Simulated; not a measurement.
# Yb4Ge4Bi4, LDA: a self-consistent calculation at fixed positions

Program: an electronic-structure code (development build), plane waves with its own PAW datasets. The cell is a known structure type with other elements put in, at an estimated volume. It was generated, and needn't be a real material.

## Input

Lengths are in Å, energies in eV and positions fractional. Keys for the starting density, mixing and convergence are left out.

```yaml
crystal:
  lattice:
    - [8.089171, 0.0, 0.0]
    - [0.0, 4.782698, 0.0]
    - [0.0, 0.0, 8.921913]
  atoms:
    - { symbol: Yb, position: [0.0157, 0.25, 0.6799] }
    - { symbol: Yb, position: [0.4843, 0.75, 0.1799] }
    - { symbol: Yb, position: [0.5157, 0.25, 0.8201] }
    - { symbol: Yb, position: [0.9843, 0.75, 0.3201] }
    - { symbol: Ge, position: [0.2775, 0.25, 0.3844] }
    - { symbol: Ge, position: [0.2225, 0.75, 0.8844] }
    - { symbol: Ge, position: [0.7775, 0.25, 0.1156] }
    - { symbol: Ge, position: [0.7225, 0.75, 0.6156] }
    - { symbol: Bi, position: [0.1383, 0.25, 0.0626] }
    - { symbol: Bi, position: [0.3617, 0.75, 0.5626] }
    - { symbol: Bi, position: [0.6383, 0.25, 0.4374] }
    - { symbol: Bi, position: [0.8617, 0.75, 0.9374] }
kpoints:
  mp_grid: { grid: [3, 4, 2], shift: [0.0, 0.0, 0.5] }
magnetization:
  spin_polarized: false
scf:
  occupations: { method: fermi_dirac, width: 0.0619 }
  lower_state_search: "off"
hamiltonian:
  pseudopotentials: { kind: paw }
  xc: lda
basis:
  ecutwfc: 420
```

## Result

- Free energy: -119451.2307 eV per cell, -9954.2692 eV per atom (its zero depends on the PAW datasets)
- Energy extrapolated to zero smearing: -119451.1552 eV per cell
- Valence electrons: 212
- k-points at the start of the run: 6
- Spin: not polarised

Electrons near each atom are the smooth valence density's integral over a sphere (radii in Å: Yb 1.40, Ge 1.40, Bi 1.40). The spheres may overlap, only waves up to 11 Å⁻¹ are summed, and the values aren't ionic charges.

| Atom | Electrons |
|---|---|
| Yb 1 | 21.93 |
| Yb 2 | 21.93 |
| Yb 3 | 21.93 |
| Yb 4 | 21.93 |
| Ge 5 | 12.78 |
| Ge 6 | 12.78 |
| Ge 7 | 12.78 |
| Ge 8 | 12.78 |
| Bi 9 | 12.86 |
| Bi 10 | 12.86 |
| Bi 11 | 12.86 |
| Bi 12 | 12.86 |

Long-wave Fourier components of the smooth valence density, as its integral over the cell times exp(-iG·r), in electrons:

| h k l | d, Å | Re | Im |
|---|---|---|---|
| 1 0 1 | 5.993 | 0.03 | 0.00 |
| 1 0 -1 | 5.993 | 0.03 | 0.00 |
| 0 0 2 | 4.461 | -13.8 | 0.00 |
| 0 1 1 | 4.215 | 23.3 | 0.00 |
| 0 1 -1 | 4.215 | -23.3 | 0.00 |
| 2 0 0 | 4.045 | 25.4 | 0.00 |
| 1 0 2 | 3.906 | 15.8 | 0.00 |
| 1 0 -2 | 3.906 | -15.8 | 0.00 |
| 1 1 1 | 3.738 | 7.66 | 0.00 |
| 1 1 -1 | 3.738 | 7.66 | 0.00 |
| 1 -1 1 | 3.738 | -7.66 | 0.00 |
| 1 -1 -1 | 3.738 | -7.66 | 0.00 |
| 2 0 1 | 3.684 | 8.18 | 0.00 |
| 2 0 -1 | 3.684 | -8.18 | 0.00 |

This state isn't known to be the ground state.
